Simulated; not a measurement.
# Ni2LiSn, a composed functional: a self-consistent calculation at fixed positions

Program: an electronic-structure code (development build), plane waves with its own PAW datasets. The cell is strained, with displaced atoms. It was generated, and needn't be a real material.

## Input

Lengths are in Å, energies in eV and positions fractional. Keys for the starting density, mixing and convergence are left out.

```yaml
crystal:
  lattice:
    - [-0.009929, 3.006892, 3.026965]
    - [3.020867, 0.002932, 3.014103]
    - [3.03301, 3.006174, -0.00921]
  atoms:
    - { symbol: Ni, position: [0.251074, 0.252089, 0.191372] }
    - { symbol: Ni, position: [0.796207, 0.692309, 0.778601] }
    - { symbol: Li, position: [0.504318, 0.49434, 0.58734] }
    - { symbol: Sn, position: [0.937602, 0.005503, 0.015552] }
kpoints:
  mp_grid: { grid: [5, 5, 5], shift: [0.5, 0.5, 0.0] }
magnetization:
  spin_polarized: false
scf:
  occupations: { method: methfessel_paxton, width: 0.0952 }
  lower_state_search: "off"
hamiltonian:
  pseudopotentials: { kind: paw }
  xc: { exchange: { b88: 0.59, rpw86: 0.41 }, correlation: lyp }
basis:
  ecutwfc: 420
```

## Result

- Free energy: -17970.2689 eV per cell, -4492.5672 eV per atom (its zero depends on the PAW datasets)
- Energy extrapolated to zero smearing: -17970.2691 eV per cell
- Valence electrons: 53
- k-points at the start of the run: 63
- Spin: not polarised

Electrons near each atom are the smooth valence density's integral over a sphere (radii in Å: Ni 1.38, Li 1.40, Sn 1.40). The spheres may overlap, only waves up to 11 Å⁻¹ are summed, and the values aren't ionic charges.

| Atom | Electrons |
|---|---|
| Ni 1 | 17.76 |
| Ni 2 | 17.77 |
| Li 3 | 3.31 |
| Sn 4 | 12.62 |

Long-wave Fourier components of the smooth valence density, as its integral over the cell times exp(-iG·r), in electrons:

| h k l | d, Å | Re | Im |
|---|---|---|---|
| 1 0 0 | 3.497 | 10.5 | 2.96 |
| 0 0 1 | 3.496 | 15.3 | 0.95 |
| 1 1 1 | 3.482 | 0.54 | 2.64 |
| 0 1 0 | 3.477 | 1.72 | -1.35 |
| 0 1 1 | 3.032 | -16.5 | -9.37 |
| 1 1 0 | 3.025 | -17.8 | 2.22 |
| 1 0 1 | 3.005 | -15.6 | 2.70 |
| 1 0 -1 | 2.149 | 27.8 | -1.85 |
| 1 1 2 | 2.135 | 25.2 | 3.69 |
| 1 2 1 | 2.134 | 28.0 | 6.94 |
| 1 -1 0 | 2.134 | 26.5 | -4.41 |
| 2 1 1 | 2.133 | 26.4 | 2.02 |
| 0 1 -1 | 2.131 | 26.6 | 2.79 |
| 0 1 2 | 1.830 | -2.62 | -2.28 |

This state isn't known to be the ground state.
